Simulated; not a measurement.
# Rb2C6N2, PBE: a self-consistent calculation at fixed positions

Program: an electronic-structure code (development build), plane waves with its own PAW datasets. The cell is a known structure type with other elements put in, at an estimated volume. It was generated, and needn't be a real material.

## Input

Lengths are in Å, energies in eV and positions fractional. Keys for the starting density, mixing and convergence are left out.

```yaml
crystal:
  lattice:
    - [5.718866, 0.0, 0.0]
    - [0.0, 5.228418, 0.0]
    - [0.0, 0.0, 4.841913]
  atoms:
    - { symbol: Rb, position: [0.0, 0.5, 0.6] }
    - { symbol: Rb, position: [0.5, 0.0, 0.4] }
    - { symbol: C, position: [0.0, 0.0, 0.26] }
    - { symbol: C, position: [0.5, 0.5, 0.74] }
    - { symbol: C, position: [0.19, 0.0, 0.87] }
    - { symbol: C, position: [0.81, 0.0, 0.87] }
    - { symbol: C, position: [0.69, 0.5, 0.13] }
    - { symbol: C, position: [0.31, 0.5, 0.13] }
    - { symbol: "N", position: [0.0, 0.0, 0.0] }
    - { symbol: "N", position: [0.5, 0.5, 0.0] }
kpoints:
  mp_grid: { grid: [3, 4, 4], shift: [0.5, 0.5, 0.5] }
magnetization:
  spin_polarized: false
scf:
  occupations: { method: fermi_dirac, width: 0.0172 }
  lower_state_search: "off"
hamiltonian:
  pseudopotentials: { kind: paw }
  xc: pbe
total_charge: 1
basis:
  ecutwfc: 420
```

## Result

- Free energy: -8788.9614 eV per cell, -878.8961 eV per atom (its zero depends on the PAW datasets)
- Energy extrapolated to zero smearing: -8788.9551 eV per cell
- Valence electrons: 51
- k-points at the start of the run: 8
- Spin: not polarised

Electrons near each atom are the smooth valence density's integral over a sphere (radii in Å: Rb 1.40, C 1.06, N 1.02). The spheres may overlap, only waves up to 11 Å⁻¹ are summed, and the values aren't ionic charges.

| Atom | Electrons |
|---|---|
| Rb 1 | 7.50 |
| Rb 2 | 7.50 |
| C 3 | 4.05 |
| C 4 | 4.05 |
| C 5 | 4.09 |
| C 6 | 4.09 |
| C 7 | 4.09 |
| C 8 | 4.09 |
| N 9 | 6.34 |
| N 10 | 6.34 |

Long-wave Fourier components of the smooth valence density, as its integral over the cell times exp(-iG·r), in electrons:

| h k l | d, Å | Re | Im |
|---|---|---|---|
| 0 0 1 | 4.842 | 5.89 | 0.00 |
| 1 1 0 | 3.859 | 6.04 | 0.00 |
| 1 -1 0 | 3.859 | 6.04 | 0.00 |
| 1 0 1 | 3.695 | 0.00 | 3.56 |
| 1 0 -1 | 3.695 | 0.00 | -3.56 |
| 0 1 1 | 3.553 | 0.00 | -3.34 |
| 0 1 -1 | 3.553 | 0.00 | 3.34 |
| 1 1 1 | 3.018 | 14.9 | 0.00 |
| 1 1 -1 | 3.018 | 14.9 | 0.00 |
| 1 -1 1 | 3.018 | 14.9 | 0.00 |
| 1 -1 -1 | 3.018 | 14.9 | 0.00 |
| 2 0 0 | 2.859 | 11.6 | 0.00 |
| 0 2 0 | 2.614 | 24.4 | 0.00 |
| 2 0 1 | 2.462 | -3.20 | 0.00 |

This state isn't known to be the ground state.
